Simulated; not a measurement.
# BeC2H6, r2SCAN: a self-consistent calculation at fixed positions

Program: an electronic-structure code (development build), plane waves with its own PAW datasets. The system is an isolated atom, molecule or cluster in a periodic box.

## Input

Lengths are in Å, energies in eV and positions fractional. Keys for the starting density, mixing and convergence are left out.

```yaml
crystal:
  lattice:
    - [15.254694, 0.0, 0.0]
    - [0.0, 15.254694, 0.0]
    - [0.0, 0.0, 15.254694]
  atoms:
    - { symbol: Be, position: [0.5, 0.5, 0.5] }
    - { symbol: C, position: [0.591884046, 0.5, 0.563742767] }
    - { symbol: H, position: [0.572811245, 0.5, 0.632603633] }
    - { symbol: H, position: [0.630481561, 0.441586013, 0.549472916] }
    - { symbol: H, position: [0.630481561, 0.558413987, 0.549472916] }
    - { symbol: C, position: [0.408115954, 0.5, 0.563742767] }
    - { symbol: H, position: [0.427188755, 0.5, 0.632603633] }
    - { symbol: H, position: [0.369518439, 0.558413987, 0.549472916] }
    - { symbol: H, position: [0.369518439, 0.441586013, 0.549472916] }
kpoints:
  mp_grid: { grid: [1, 1, 1], shift: [0.0, 0.0, 0.0] }
magnetization:
  spin_polarized: false
scf:
  occupations: { method: fermi_dirac }
  lower_state_search: "off"
hamiltonian:
  pseudopotentials: { kind: paw }
  xc: r2scan
basis:
  ecutwfc: 500
```

## Result

- Free energy: -691.3842 eV per cell, -76.8205 eV per atom (its zero depends on the PAW datasets)
- Energy extrapolated to zero smearing: -691.3842 eV per cell
- Valence electrons: 16
- k-points at the start of the run: 1
- Spin: not polarised

Electrons near each atom are the smooth valence density's integral over a sphere (radii in Å: Be 1.31, C 1.06, H 0.66). The spheres may overlap, only waves up to 11 Å⁻¹ are summed, and the values aren't ionic charges.

| Atom | Electrons |
|---|---|
| Be 1 | 2.32 |
| C 2 | 4.50 |
| H 3 | 0.87 |
| H 4 | 0.87 |
| H 5 | 0.87 |
| C 6 | 4.50 |
| H 7 | 0.87 |
| H 8 | 0.87 |
| H 9 | 0.87 |

Long-wave Fourier components of the smooth valence density, as its integral over the cell times exp(-iG·r), in electrons:

| h k l | d, Å | Re | Im |
|---|---|---|---|
| 0 0 1 | 15.255 | -14.2 | 5.91 |
| 0 1 0 | 15.255 | -15.4 | 0.00 |
| 1 0 0 | 15.255 | -12.8 | 0.00 |
| 0 1 1 | 10.787 | 13.7 | -5.72 |
| 0 1 -1 | 10.787 | 13.7 | 5.72 |
| 1 0 1 | 10.787 | 11.4 | -4.76 |
| 1 0 -1 | 10.787 | 11.4 | 4.76 |
| 1 1 0 | 10.787 | 12.4 | 0.00 |
| 1 -1 0 | 10.787 | 12.4 | 0.00 |
| 1 1 1 | 8.807 | -11.0 | 4.61 |
| 1 1 -1 | 8.807 | -11.0 | -4.61 |
| 1 -1 1 | 8.807 | -11.0 | 4.61 |
| 1 -1 -1 | 8.807 | -11.0 | -4.61 |
| 0 0 2 | 7.627 | 9.68 | -9.71 |

This state isn't known to be the ground state.
